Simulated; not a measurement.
# P4Ba, r2SCAN: a self-consistent calculation at fixed positions

Program: an electronic-structure code (development build), plane waves with its own PAW datasets. The cell is a known structure type with other elements put in, then strained and with its atoms displaced. It was generated, and needn't be a real material.

## Input

Lengths are in Å, energies in eV and positions fractional. Keys for the starting density, mixing and convergence are left out.

```yaml
crystal:
  lattice:
    - [0.040467, 4.649961, -0.04324]
    - [4.42985, 0.040467, 0.005509]
    - [2.228629, 2.396467, -5.561896]
  atoms:
    - { symbol: P, position: [0.745286, 0.258346, 0.502303] }
    - { symbol: P, position: [0.250744, 0.762693, 0.490644] }
    - { symbol: P, position: [0.391159, 0.371315, 0.241303] }
    - { symbol: P, position: [0.621045, 0.622775, 0.748311] }
    - { symbol: Ba, position: [0.996304, 0.98615, 0.996104] }
kpoints:
  mp_grid: { grid: [4, 5, 3], shift: [0.0, 0.0, 0.5] }
magnetization:
  spin_polarized: false
scf:
  occupations: { method: fermi_dirac }
  lower_state_search: "off"
hamiltonian:
  pseudopotentials: { kind: paw }
  xc: r2scan
basis:
  ecutwfc: 500
```

## Result

- Free energy: -9000.6132 eV per cell, -1800.1226 eV per atom (its zero depends on the PAW datasets)
- Energy extrapolated to zero smearing: -9000.5522 eV per cell
- Valence electrons: 30
- k-points at the start of the run: 31
- Spin: not polarised

Electrons near each atom are the smooth valence density's integral over a sphere (radii in Å: P 1.39, Ba 1.40). The spheres may overlap, only waves up to 11 Å⁻¹ are summed, and the values aren't ionic charges.

| Atom | Electrons |
|---|---|
| P 1 | 4.21 |
| P 2 | 4.20 |
| P 3 | 4.25 |
| P 4 | 4.25 |
| Ba 5 | 7.35 |

Long-wave Fourier components of the smooth valence density, as its integral over the cell times exp(-iG·r), in electrons:

| h k l | d, Å | Re | Im |
|---|---|---|---|
| 0 0 1 | 5.542 | -0.33 | 0.01 |
| 1 0 1 | 4.316 | 1.37 | 0.28 |
| 1 0 0 | 4.259 | 0.93 | 0.30 |
| 0 1 0 | 4.117 | 1.30 | 0.39 |
| 0 1 1 | 4.109 | 1.22 | 0.39 |
| 1 1 1 | 3.236 | 3.79 | 0.71 |
| 1 -1 0 | 3.179 | 3.69 | -0.79 |
| 1 0 2 | 2.919 | 5.70 | 0.32 |
| 1 0 -1 | 2.867 | 5.21 | -0.13 |
| 0 1 -1 | 2.841 | 4.93 | 0.14 |
| 0 1 2 | 2.834 | 4.77 | 0.55 |
| 1 1 2 | 2.808 | 5.85 | 0.43 |
| 1 1 0 | 2.781 | 5.93 | 0.16 |
| 1 -1 1 | 2.775 | 5.61 | 0.18 |

This state isn't known to be the ground state.
